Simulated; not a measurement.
# LiIrF6, r2SCAN with spin-orbit coupling: a self-consistent calculation at fixed positions

Program: an electronic-structure code (development build), plane waves with its own PAW datasets. The cell is strained, with displaced atoms. It was generated, and needn't be a real material.

## Input

Lengths are in Å, energies in eV and positions fractional. Keys for the starting density, mixing and convergence are left out.

```yaml
crystal:
  lattice:
    - [2.536357, 4.382485, -0.007487]
    - [-2.548457, 4.389471, -0.071041]
    - [-2.487392, 1.424797, 4.53932]
  atoms:
    - { symbol: Li, position: [0.530315, 0.98416, 0.486908] }
    - { symbol: Ir, position: [0.974305, 0.039972, 0.005613], spin: 1, spin_axis: [-0.46332, 0.26539, 0.84552] }
    - { symbol: F, position: [0.222145, 0.164369, 0.757988] }
    - { symbol: F, position: [0.63473, 0.521376, 0.770733] }
    - { symbol: F, position: [0.891795, 0.85127, 0.751835] }
    - { symbol: F, position: [0.73577, 0.896311, 0.211343] }
    - { symbol: F, position: [0.355297, 0.539122, 0.23882] }
    - { symbol: F, position: [0.087673, 0.146476, 0.272557] }
kpoints:
  mp_grid: { grid: [4, 5, 4], shift: [0.5, 0.0, 0.0] }
magnetization:
  noncollinear: true
  spin_orbit: true
scf:
  occupations: { method: fermi_dirac }
hamiltonian:
  pseudopotentials: { kind: paw_fr }
  xc: r2scan
basis:
  ecutwfc: 500
```

## Result

- Free energy: -16986.0700 eV per cell, -2123.2587 eV per atom (its zero depends on the PAW datasets)
- Energy extrapolated to zero smearing: -16986.0444 eV per cell
- Valence electrons: 62
- k-points at the start of the run: 80
- Spin: spinor wavefunctions
- Total spin moment of the cell: about (-0.8, 0.6, 1.5) μB

Electrons near each atom are the smooth valence density's integral over a sphere (radii in Å: Li 1.40, Ir 1.40, F 0.96). The spheres may overlap, only waves up to 11 Å⁻¹ are summed, and the values aren't ionic charges. The spin moments are the program's own, under a smooth weight round each atom that overlaps its neighbours', so an atom can show some of a neighbour's spin and they needn't add up to the total.

| Atom | Electrons | Spin moment (x, y, z), μB |
|---|---|---|
| Li 1 | 3.47 | -0.01, 0.01, 0.02 |
| Ir 2 | 16.32 | -0.45, 0.31, 0.85 |
| F 3 | 6.68 | -0.09, 0.07, 0.18 |
| F 4 | 6.74 | -0.09, 0.06, 0.16 |
| F 5 | 6.66 | -0.04, 0.02, 0.07 |
| F 6 | 6.77 | -0.10, 0.08, 0.20 |
| F 7 | 6.68 | -0.07, 0.04, 0.12 |
| F 8 | 6.70 | -0.07, 0.05, 0.13 |

Long-wave Fourier components of the smooth valence density, as the integral over the cell of the density times exp(-iG·r), in electrons:

| h k l | d, Å | Re | Im |
|---|---|---|---|
| 0 0 1 | 4.583 | 12.8 | -0.36 |
| 1 0 0 | 4.200 | 12.7 | 2.81 |
| 1 1 0 | 4.200 | 9.85 | -1.63 |
| 0 1 1 | 4.156 | 8.87 | -3.84 |
| 0 1 0 | 3.760 | 16.3 | -1.77 |
| 1 0 -1 | 3.681 | 15.8 | 2.56 |
| 1 1 1 | 3.668 | 17.3 | -2.91 |
| 1 1 -1 | 2.729 | 5.77 | 2.87 |
| 1 0 1 | 2.724 | 5.26 | 3.29 |
| 0 1 2 | 2.670 | 10.2 | -4.02 |
| 1 -1 -1 | 2.542 | -6.68 | -0.57 |
| 1 2 1 | 2.537 | -5.43 | 0.23 |
| 2 1 0 | 2.532 | -1.59 | -1.34 |
| 0 1 -1 | 2.365 | 5.50 | 0.87 |

This state isn't known to be the ground state.
